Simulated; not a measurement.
# Cl8V2, a composed functional: a self-consistent calculation at fixed positions

Program: an electronic-structure code (development build), plane waves with its own PAW datasets. The cell is a known structure type with other elements put in, at an estimated volume. It was generated, and needn't be a real material.

## Input

Lengths are in Å, energies in eV and positions fractional. Keys for the starting density, mixing and convergence are left out.

```yaml
crystal:
  lattice:
    - [3.469873, 0.0, -5.94953]
    - [0.0, 6.668764, 0.0]
    - [3.471059, 0.0, 5.94953]
  atoms:
    - { symbol: Cl, position: [0.6614, 0.4142, 0.3519] }
    - { symbol: Cl, position: [0.8386, 0.9142, 0.6481] }
    - { symbol: Cl, position: [0.3386, 0.5858, 0.6481] }
    - { symbol: Cl, position: [0.1614, 0.0858, 0.3519] }
    - { symbol: V, position: [0.0, 0.0, 0.0] }
    - { symbol: V, position: [0.5, 0.5, 0.0] }
    - { symbol: Cl, position: [0.1693, 0.2976, 0.9255] }
    - { symbol: Cl, position: [0.3307, 0.7976, 0.0745] }
    - { symbol: Cl, position: [0.8307, 0.7024, 0.0745] }
    - { symbol: Cl, position: [0.6693, 0.2024, 0.9255] }
kpoints:
  mp_grid: { grid: [3, 3, 3], shift: [0.5, 0.0, 0.5] }
magnetization:
  spin_polarized: false
scf:
  occupations: { method: fermi_dirac, width: 0.0494 }
  lower_state_search: "off"
hamiltonian:
  pseudopotentials: { kind: paw }
  xc: { exchange: rpbe, correlation: pbe }
total_charge: 1
basis:
  ecutwfc: 420
```

## Result

- Free energy: -14511.5853 eV per cell, -1451.1585 eV per atom (its zero depends on the PAW datasets)
- Energy extrapolated to zero smearing: -14511.5611 eV per cell
- Valence electrons: 81
- k-points at the start of the run: 10
- Spin: not polarised

Electrons near each atom are the smooth valence density's integral over a sphere (radii in Å: Cl 1.28, V 1.40). The spheres may overlap, only waves up to 11 Å⁻¹ are summed, and the values aren't ionic charges.

| Atom | Electrons |
|---|---|
| Cl 1 | 6.12 |
| Cl 2 | 6.12 |
| Cl 3 | 6.12 |
| Cl 4 | 6.12 |
| V 5 | 12.10 |
| V 6 | 12.10 |
| Cl 7 | 6.14 |
| Cl 8 | 6.14 |
| Cl 9 | 6.14 |
| Cl 10 | 6.14 |

Long-wave Fourier components of the smooth valence density, as its integral over the cell times exp(-iG·r), in electrons:

| h k l | d, Å | Re | Im |
|---|---|---|---|
| 0 0 1 | 5.996 | 29.2 | 0.00 |
| 0 1 1 | 4.459 | 0.37 | 0.00 |
| 0 1 -1 | 4.459 | -0.37 | 0.00 |
| 1 1 0 | 4.458 | 26.4 | 0.00 |
| 1 -1 0 | 4.458 | 26.4 | 0.00 |
| 1 1 -1 | 4.439 | 26.2 | 0.00 |
| 1 -1 -1 | 4.439 | 26.2 | 0.00 |
| 2 0 -1 | 3.444 | 19.7 | 0.00 |
| 0 2 0 | 3.334 | 11.8 | 0.00 |
| 1 1 1 | 3.079 | 0.81 | 0.00 |
| 1 -1 1 | 3.079 | 0.81 | 0.00 |
| 1 1 -2 | 3.060 | 6.29 | 0.00 |
| 1 -1 -2 | 3.060 | 6.29 | 0.00 |
| 2 1 -1 | 3.060 | -5.74 | 0.00 |

This state isn't known to be the ground state.
